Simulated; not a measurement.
# Sb4Ba2, PBE: a self-consistent calculation at fixed positions

Program: an electronic-structure code (development build), plane waves with its own PAW datasets. The cell is a crystal's, with a point defect. It was generated, and needn't be a real material.

## Input

Lengths are in Å, energies in eV and positions fractional. Keys for the starting density, mixing and convergence are left out.

```yaml
crystal:
  lattice:
    - [5.165212, -0.190234, 0.043809]
    - [-0.160099, 4.515107, 0.088545]
    - [-1.806736, 0.257214, 9.219783]
  atoms:
    - { symbol: Sb, position: [0.440296, 0.289103, 0.296747] }
    - { symbol: Ba, position: [0.554587, 0.770749, 0.69294] }
    - { symbol: Ba, position: [0.880783, 0.229105, 0.033446] }
    - { symbol: Sb, position: [0.191325, 0.706504, 0.961852] }
    - { symbol: Sb, position: [0.03882, 0.244573, 0.585147] }
    - { symbol: Sb, position: [0.9764, 0.706327, 0.424266] }
kpoints:
  mp_grid: { grid: [4, 4, 2], shift: [0.5, 0.0, 0.0] }
magnetization:
  spin_polarized: false
scf:
  occupations: { method: fermi_dirac }
  lower_state_search: "off"
hamiltonian:
  pseudopotentials: { kind: paw }
  xc: pbe
basis:
  ecutwfc: 420
```

## Result

- Free energy: -37837.1105 eV per cell, -6306.1851 eV per atom (its zero depends on the PAW datasets)
- Energy extrapolated to zero smearing: -37837.0331 eV per cell
- Valence electrons: 80
- k-points at the start of the run: 16
- Spin: not polarised

Electrons near each atom are the smooth valence density's integral over a sphere (radii in Å: Sb 1.40, Ba 1.40). The spheres may overlap, only waves up to 11 Å⁻¹ are summed, and the values aren't ionic charges.

| Atom | Electrons |
|---|---|
| Sb 1 | 12.90 |
| Ba 2 | 7.39 |
| Ba 3 | 7.52 |
| Sb 4 | 13.24 |
| Sb 5 | 13.25 |
| Sb 6 | 13.16 |

Long-wave Fourier components of the smooth valence density, as the integral over the cell of the density times exp(-iG·r), in electrons:

| h k l | d, Å | Re | Im |
|---|---|---|---|
| 0 0 1 | 9.229 | -9.40 | -3.05 |
| 1 0 0 | 5.070 | 15.6 | -10.5 |
| 1 0 -1 | 4.829 | -6.15 | -11.1 |
| 0 0 2 | 4.614 | 14.1 | 4.68 |
| 0 1 0 | 4.503 | -7.13 | -0.45 |
| 1 0 1 | 4.138 | -6.49 | 0.53 |
| 0 1 1 | 4.114 | -7.68 | 10.5 |
| 0 1 -1 | 3.983 | 8.65 | 2.74 |
| 1 0 -2 | 3.771 | 23.3 | -1.45 |
| 1 -1 0 | 3.478 | -4.29 | -1.47 |
| 1 -1 -1 | 3.437 | 4.75 | 8.26 |
| 0 1 2 | 3.291 | -15.8 | 4.52 |
| 1 1 0 | 3.266 | 1.65 | 8.47 |
| 1 1 -1 | 3.167 | -2.68 | 0.50 |

This state isn't known to be the ground state.
